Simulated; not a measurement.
# F6ZrPd, r2SCAN: a self-consistent calculation at fixed positions

Program: an electronic-structure code (development build), plane waves with its own PAW datasets. The cell is a known structure type with other elements put in, then strained and with its atoms displaced. It was generated, and needn't be a real material.

## Input

Lengths are in Å, energies in eV and positions fractional. Keys for the starting density, mixing and convergence are left out.

```yaml
crystal:
  lattice:
    - [-0.009281, 3.976531, 3.961127]
    - [3.956591, 0.002545, 3.949301]
    - [3.963874, 3.971988, -0.004738]
  atoms:
    - { symbol: F, position: [0.259365, 0.751169, 0.229231] }
    - { symbol: F, position: [0.250732, 0.754841, 0.756791] }
    - { symbol: F, position: [0.75305, 0.255541, 0.759184] }
    - { symbol: F, position: [0.756331, 0.238897, 0.244659] }
    - { symbol: F, position: [0.245299, 0.229453, 0.759132] }
    - { symbol: F, position: [0.746878, 0.768737, 0.243306] }
    - { symbol: Zr, position: [0.987647, 0.007445, 0.008493] }
    - { symbol: Pd, position: [0.502683, 0.493003, 0.501401] }
kpoints:
  mp_grid: { grid: [4, 4, 4], shift: [0.0, 0.0, 0.5] }
magnetization:
  spin_polarized: false
scf:
  occupations: { method: methfessel_paxton, width: 0.0665 }
  lower_state_search: "off"
hamiltonian:
  pseudopotentials: { kind: paw }
  xc: r2scan
basis:
  ecutwfc: 500
```

## Result

- Free energy: -16043.6711 eV per cell, -2005.4589 eV per atom (its zero depends on the PAW datasets)
- Energy extrapolated to zero smearing: -16043.6710 eV per cell
- Valence electrons: 72
- k-points at the start of the run: 32
- Spin: not polarised

Electrons near each atom are the smooth valence density's integral over a sphere (radii in Å: F 0.96, Zr 1.40, Pd 1.40). The spheres may overlap, only waves up to 11 Å⁻¹ are summed, and the values aren't ionic charges.

| Atom | Electrons |
|---|---|
| F 1 | 6.80 |
| F 2 | 6.79 |
| F 3 | 6.83 |
| F 4 | 6.86 |
| F 5 | 6.83 |
| F 6 | 6.83 |
| Zr 7 | 11.23 |
| Pd 8 | 17.42 |

Long-wave Fourier components of the smooth valence density, as the integral over the cell of the density times exp(-iG·r), in electrons:

| h k l | d, Å | Re | Im |
|---|---|---|---|
| 1 0 0 | 4.588 | -6.28 | 0.82 |
| 0 0 1 | 4.581 | -3.96 | -0.23 |
| 1 1 1 | 4.574 | -3.24 | -0.44 |
| 0 1 0 | 4.570 | -4.23 | -0.94 |
| 1 0 1 | 3.973 | 33.4 | -0.26 |
| 0 1 1 | 3.965 | 33.3 | -0.28 |
| 1 1 0 | 3.958 | 33.4 | -0.55 |
| 1 -1 0 | 2.807 | 5.64 | 0.85 |
| 1 0 -1 | 2.807 | 5.62 | -0.32 |
| 2 1 1 | 2.806 | 5.80 | 0.18 |
| 1 1 2 | 2.806 | 6.01 | -0.16 |
| 0 1 -1 | 2.801 | 5.93 | 1.34 |
| 1 2 1 | 2.795 | 5.93 | -0.59 |
| 2 0 1 | 2.397 | -5.96 | 0.89 |

This state isn't known to be the ground state.
